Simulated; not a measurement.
# C3Cs, PBE0: a self-consistent calculation at fixed positions

Program: an electronic-structure code (development build), plane waves with its own PAW datasets. The cell is a known structure type with other elements put in, then strained and with its atoms displaced. It was generated, and needn't be a real material.

## Input

Lengths are in Å, energies in eV and positions fractional. Keys for the starting density, mixing and convergence are left out.

```yaml
crystal:
  lattice:
    - [3.748641, 0.046442, -0.010469]
    - [0.046442, 3.875874, 0.016789]
    - [-0.010469, 0.016789, 3.729401]
  atoms:
    - { symbol: C, position: [0.978054, 0.478937, 0.507027] }
    - { symbol: C, position: [0.51128, 0.03444, 0.456728] }
    - { symbol: C, position: [0.523893, 0.55058, 0.03617] }
    - { symbol: Cs, position: [0.989105, 0.000717, 0.008991] }
kpoints:
  mp_grid: { grid: [3, 3, 3], shift: [0, 0, 0] }
magnetization:
  spin_polarized: false
scf:
  occupations: { method: fermi_dirac }
hamiltonian:
  pseudopotentials: { kind: paw }
  xc: pbe0
basis:
  ecutwfc: 420
```

## Result

The hybrid ran on the mesh above. Its free energy and density were then corrected to a 5×5×5 mesh, by adding the change that a PBE run showed between the two meshes.

- Free energy: -6407.6971 eV per cell, -1601.9243 eV per atom (its zero depends on the PAW datasets)
- Valence electrons: 21
- k-points at the start of the run: 14
- Spin: not polarised

Electrons near each atom are the smooth valence density's integral over a sphere (radii in Å: C 1.06, Cs 1.40). The spheres may overlap, only waves up to 11 Å⁻¹ are summed, and the values aren't ionic charges.

| Atom | Electrons |
|---|---|
| C 1 | 3.10 |
| C 2 | 3.14 |
| C 3 | 3.11 |
| Cs 4 | 6.91 |

Long-wave Fourier components of the smooth valence density, as its integral over the cell times exp(-iG·r), in electrons:

| h k l | d, Å | Re | Im |
|---|---|---|---|
| 0 1 0 | 3.875 | 1.81 | -0.11 |
| 1 0 0 | 3.748 | 1.59 | 1.25 |
| 0 0 1 | 3.729 | 1.60 | -1.43 |
| 1 1 0 | 2.727 | 0.33 | -0.70 |
| 0 1 1 | 2.699 | 0.61 | 0.90 |
| 0 1 -1 | 2.675 | 0.51 | 1.49 |
| 1 -1 0 | 2.662 | 0.28 | 0.20 |
| 1 0 -1 | 2.651 | 0.22 | -0.83 |
| 1 0 1 | 2.636 | 0.42 | 0.90 |
| 1 1 1 | 2.204 | 4.60 | -0.55 |
| 1 1 -1 | 2.199 | 4.63 | -0.51 |
| 1 -1 -1 | 2.177 | 4.69 | 0.49 |
| 1 -1 1 | 2.156 | 4.52 | 0.40 |
| 0 2 0 | 1.937 | 2.95 | -0.74 |

This state isn't known to be the ground state.
